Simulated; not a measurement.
# Na2Sb2C6, PBE: a self-consistent calculation at fixed positions

Program: an electronic-structure code (development build), plane waves with its own PAW datasets. The cell is a known structure type with other elements put in, at an estimated volume. It was generated, and needn't be a real material.

## Input

Lengths are in Å, energies in eV and positions fractional. Keys for the starting density, mixing and convergence are left out.

```yaml
crystal:
  lattice:
    - [2.675071, 4.633357, 0.0]
    - [-2.675071, 4.633357, 0.0]
    - [0.0, -3.088902, 5.359901]
  atoms:
    - { symbol: Na, position: [0.6391, 0.6391, 0.9173] }
    - { symbol: Na, position: [0.3609, 0.3609, 0.0827] }
    - { symbol: Sb, position: [0.83904, 0.83904, 0.51712] }
    - { symbol: Sb, position: [0.16096, 0.16096, 0.48288] }
    - { symbol: C, position: [0.8099, 0.0413, 0.2914] }
    - { symbol: C, position: [0.4402, 0.8099, 0.2914] }
    - { symbol: C, position: [0.0413, 0.4402, 0.2914] }
    - { symbol: C, position: [0.1901, 0.9587, 0.7086] }
    - { symbol: C, position: [0.5598, 0.1901, 0.7086] }
    - { symbol: C, position: [0.9587, 0.5598, 0.7086] }
kpoints:
  mp_grid: { grid: [4, 4, 4], shift: [0.0, 0.0, 0.5] }
magnetization:
  spin_polarized: false
scf:
  occupations: { method: fermi_dirac }
  lower_state_search: "off"
hamiltonian:
  pseudopotentials: { kind: paw }
  xc: pbe
basis:
  ecutwfc: 420
```

## Result

- Free energy: -17418.2189 eV per cell, -1741.8219 eV per atom (its zero depends on the PAW datasets)
- Energy extrapolated to zero smearing: -17418.1029 eV per cell
- Valence electrons: 72
- k-points at the start of the run: 12
- Spin: not polarised

Electrons near each atom are the smooth valence density's integral over a sphere (radii in Å: Na 1.40, Sb 1.40, C 1.06). The spheres may overlap, only waves up to 11 Å⁻¹ are summed, and the values aren't ionic charges.

| Atom | Electrons |
|---|---|
| Na 1 | 8.56 |
| Na 2 | 8.56 |
| Sb 3 | 14.43 |
| Sb 4 | 14.43 |
| C 5 | 3.70 |
| C 6 | 3.70 |
| C 7 | 3.70 |
| C 8 | 3.70 |
| C 9 | 3.70 |
| C 10 | 3.70 |

Long-wave Fourier components of the smooth valence density, as its integral over the cell times exp(-iG·r), in electrons:

| h k l | d, Å | Re | Im |
|---|---|---|---|
| 0 0 1 | 5.360 | -15.7 | 0.00 |
| 1 1 -1 | 4.452 | 4.73 | 0.00 |
| 0 1 0 | 4.452 | 4.73 | 0.00 |
| 1 0 0 | 4.452 | 4.73 | 0.00 |
| 0 1 -1 | 4.014 | -14.3 | 0.00 |
| 1 0 -1 | 4.014 | -14.3 | 0.00 |
| 1 1 0 | 4.014 | -14.3 | 0.00 |
| 0 1 1 | 3.036 | -22.6 | 0.00 |
| 1 0 1 | 3.036 | -22.6 | 0.00 |
| 1 1 -2 | 3.036 | -22.6 | 0.00 |
| 0 0 2 | 2.680 | 11.5 | 0.00 |
| 1 2 -1 | 2.675 | 23.1 | 0.00 |
| 1 -1 0 | 2.675 | 23.1 | 0.00 |
| 2 1 -1 | 2.675 | 23.1 | 0.00 |

This state isn't known to be the ground state.
